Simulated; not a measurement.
# PbTiO3, PBE: a self-consistent calculation at fixed positions

Program: an electronic-structure code (development build), plane waves with its own PAW datasets. The cell is strained, with displaced atoms. It was generated, and needn't be a real material.

## Input

Lengths are in Å, energies in eV and positions fractional. Keys for the starting density, mixing and convergence are left out.

```yaml
crystal:
  lattice:
    - [4.079657, 0.016609, -0.039195]
    - [0.016609, 3.986685, -0.032884]
    - [-0.039195, -0.032884, 4.022417]
  atoms:
    - { symbol: Pb, position: [0.996575, 0.996676, 0.000933] }
    - { symbol: Ti, position: [0.495202, 0.498415, 0.504249] }
    - { symbol: O, position: [0.00578, 0.497945, 0.511518] }
    - { symbol: O, position: [0.500963, 0.993534, 0.506853] }
    - { symbol: O, position: [0.502841, 0.495196, 0.00258] }
kpoints:
  mp_grid: { grid: [5, 5, 5], shift: [0.0, 0.5, 0.0] }
magnetization:
  spin_polarized: false
scf:
  occupations: { method: fermi_dirac, width: 0.1058 }
  lower_state_search: "off"
hamiltonian:
  pseudopotentials: { kind: paw }
  xc: pbe
basis:
  ecutwfc: 420
```

## Result

- Free energy: -16112.2478 eV per cell, -3222.4496 eV per atom (its zero depends on the PAW datasets)
- Energy extrapolated to zero smearing: -16112.2478 eV per cell
- Valence electrons: 44
- k-points at the start of the run: 63
- Spin: not polarised

Electrons near each atom are the smooth valence density's integral over a sphere (radii in Å: Pb 1.40, Ti 1.40, O 0.95). The spheres may overlap, only waves up to 11 Å⁻¹ are summed, and the values aren't ionic charges.

| Atom | Electrons |
|---|---|
| Pb 1 | 11.74 |
| Ti 2 | 11.55 |
| O 3 | 5.64 |
| O 4 | 5.66 |
| O 5 | 5.65 |

Long-wave Fourier components of the smooth valence density, as the integral over the cell of the density times exp(-iG·r), in electrons:

| h k l | d, Å | Re | Im |
|---|---|---|---|
| 1 0 0 | 4.079 | -4.37 | -0.13 |
| 0 0 1 | 4.021 | -4.34 | 0.69 |
| 0 1 0 | 3.986 | -4.36 | 0.10 |
| 1 0 -1 | 2.892 | 9.66 | 0.61 |
| 1 1 0 | 2.862 | 9.57 | 0.58 |
| 0 1 -1 | 2.854 | 9.55 | 0.24 |
| 1 -1 0 | 2.840 | 9.51 | 0.36 |
| 1 0 1 | 2.837 | 9.52 | 0.54 |
| 0 1 1 | 2.808 | 9.38 | -0.32 |
| 1 1 -1 | 2.360 | 10.9 | 0.45 |
| 1 -1 -1 | 2.321 | 10.7 | -0.29 |
| 1 -1 1 | 2.318 | 10.6 | -1.00 |
| 1 1 1 | 2.305 | 10.6 | -0.27 |
| 2 0 0 | 2.039 | 18.6 | 0.10 |

This state isn't known to be the ground state.
